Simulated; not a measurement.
# Fe2P2, PBEsol +U: a self-consistent calculation at fixed positions

Program: an electronic-structure code (development build), plane waves with its own PAW datasets. The cell is a known structure type with other elements put in, at an estimated volume. It was generated, and needn't be a real material.

## Input

Lengths are in Å, energies in eV and positions fractional. Keys for the starting density, mixing and convergence are left out.

```yaml
crystal:
  lattice:
    - [5.0225097, 2.51125485, 2.51125485]
    - [2.51125485, 5.0225097, 2.51125485]
    - [2.51125485, 2.51125485, 5.0225097]
  atoms:
    - { symbol: Fe, position: [0.0, 0.0, 0.0], spin: 5.0 }
    - { symbol: Fe, position: [0.5, 0.5, 0.5], spin: 5.0 }
    - { symbol: P, position: [0.25, 0.25, 0.25] }
    - { symbol: P, position: [0.75, 0.75, 0.75] }
kpoints:
  mp_grid: { grid: [6, 6, 6], shift: [0.0, 0.0, 0.0] }
magnetization:
  spin_polarized: true
scf:
  occupations: { method: gaussian, width: 0.062 }
hamiltonian:
  pseudopotentials: { kind: paw }
  xc: pbesol
  hubbard:
    projectors: all-electron-ortho-atomic
    sites: [{ species: Fe, l: d, u_eff: 1.94 }]
basis:
  ecutwfc: 420
```

## Result

- Free energy: -10374.4408 eV per cell, -2593.6102 eV per atom (its zero depends on the PAW datasets)
- Energy extrapolated to zero smearing: -10374.4393 eV per cell
- Valence electrons: 42
- k-points at the start of the run: 112 (the crystal's symmetry wasn't imposed)
- Spin: collinear
- Total spin moment of the cell: about 5.9 μB

Electrons near each atom are the smooth valence density's integral over a sphere (radii in Å: Fe 1.40, P 1.39). The spheres may overlap, only waves up to 11 Å⁻¹ are summed, and the values aren't ionic charges. The spin moments are the program's own, from other spheres that don't overlap.

| Atom | Electrons | Spin moment, μB |
|---|---|---|
| Fe 1 | 15.43 | 2.93 |
| Fe 2 | 15.43 | 2.93 |
| P 3 | 4.53 | -0.09 |
| P 4 | 4.53 | -0.09 |

Long-wave Fourier components of the smooth valence density, as its integral over the cell times exp(-iG·r), in electrons:

| h k l | d, Å | Re | Im |
|---|---|---|---|
| 0 1 0 | 3.029 | 0.06 | 0.00 |
| 1 0 0 | 3.029 | -0.06 | 0.00 |
| 0 1 1 | 2.900 | 19.0 | 0.00 |
| 1 0 1 | 2.900 | 19.0 | 0.00 |
| 1 1 0 | 2.900 | 19.0 | 0.00 |
| 2 2 2 | 2.900 | 19.0 | 0.00 |
| 1 1 2 | 2.511 | 22.2 | 0.00 |
| 1 2 1 | 2.511 | 22.3 | 0.00 |
| 2 1 1 | 2.511 | 22.3 | 0.00 |
| 2 3 2 | 1.933 | 0.15 | 0.00 |
| 3 2 2 | 1.933 | -0.16 | 0.00 |
| 3 3 2 | 1.776 | 14.8 | 0.00 |
| 0 1 -1 | 1.776 | 14.9 | 0.00 |
| 1 0 -1 | 1.776 | 14.9 | 0.00 |

This state isn't known to be the ground state.
